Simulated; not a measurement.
# Zr2Ni2S2, LC-ωPBE: a self-consistent calculation at fixed positions

Program: an electronic-structure code (development build), plane waves with its own PAW datasets. The cell is a known structure type with other elements put in, at an estimated volume. It was generated, and needn't be a real material.

## Input

Lengths are in Å, energies in eV and positions fractional. Keys for the starting density, mixing and convergence are left out.

```yaml
crystal:
  lattice:
    - [0.0, 0.0, 4.566198]
    - [3.322453, 0.0, 0.0]
    - [1.661226, 5.740363, -2.283099]
  atoms:
    - { symbol: Zr, position: [0.6232, 0.8768, 0.2464] }
    - { symbol: Zr, position: [0.3768, 0.1232, 0.7536] }
    - { symbol: Ni, position: [0.235, 0.5, 0.0], spin: 2.0 }
    - { symbol: Ni, position: [0.765, 0.5, 0.0], spin: 2.0 }
    - { symbol: S, position: [0.212, 0.788, 0.424] }
    - { symbol: S, position: [0.788, 0.212, 0.576] }
kpoints:
  mp_grid: { grid: [3, 3, 2], shift: [0, 0, 0] }
magnetization:
  spin_polarized: true
scf:
  occupations: { method: fermi_dirac, width: 0.0618 }
hamiltonian:
  pseudopotentials: { kind: paw }
  xc: lc_wpbe
basis:
  ecutwfc: 420
```

## Result

The hybrid ran on the mesh above. Its free energy and density were then corrected to a 4×6×3 mesh, by adding the change that a PBE run showed between the two meshes.

- Free energy: -21853.4964 eV per cell, -3642.2494 eV per atom (its zero depends on the PAW datasets)
- Valence electrons: 72
- k-points at the start of the run: 10
- Spin: collinear, with every site's spin moment under 0.01 μB

Electrons near each atom are the smooth valence density's integral over a sphere (radii in Å: Zr 1.40, Ni 1.38, S 1.32). The spheres may overlap, only waves up to 11 Å⁻¹ are summed, and the values aren't ionic charges.

| Atom | Electrons |
|---|---|
| Zr 1 | 10.37 |
| Zr 2 | 10.37 |
| Ni 3 | 18.20 |
| Ni 4 | 18.20 |
| S 5 | 5.75 |
| S 6 | 5.75 |

Long-wave Fourier components of the smooth valence density, as its integral over the cell times exp(-iG·r), in electrons:

| h k l | d, Å | Re | Im |
|---|---|---|---|
| 0 0 1 | 5.740 | 25.1 | 0.00 |
| 1 0 0 | 4.243 | -6.83 | 0.00 |
| 1 0 -1 | 4.243 | -6.82 | 0.00 |
| 0 1 0 | 3.192 | -17.7 | 0.00 |
| 0 1 1 | 3.192 | -17.7 | 0.00 |
| 1 0 1 | 2.933 | 6.79 | 0.00 |
| 1 0 -2 | 2.933 | 6.79 | 0.00 |
| 0 0 2 | 2.870 | 18.8 | 0.00 |
| 1 1 0 | 2.687 | -8.04 | 0.00 |
| 1 -1 -1 | 2.687 | -8.05 | 0.00 |
| 0 1 2 | 2.509 | -33.5 | 0.00 |
| 0 1 -1 | 2.509 | -33.5 | 0.00 |
| 1 1 1 | 2.433 | -5.36 | 0.00 |
| 1 1 -1 | 2.433 | -5.37 | 0.00 |

This state isn't known to be the ground state.
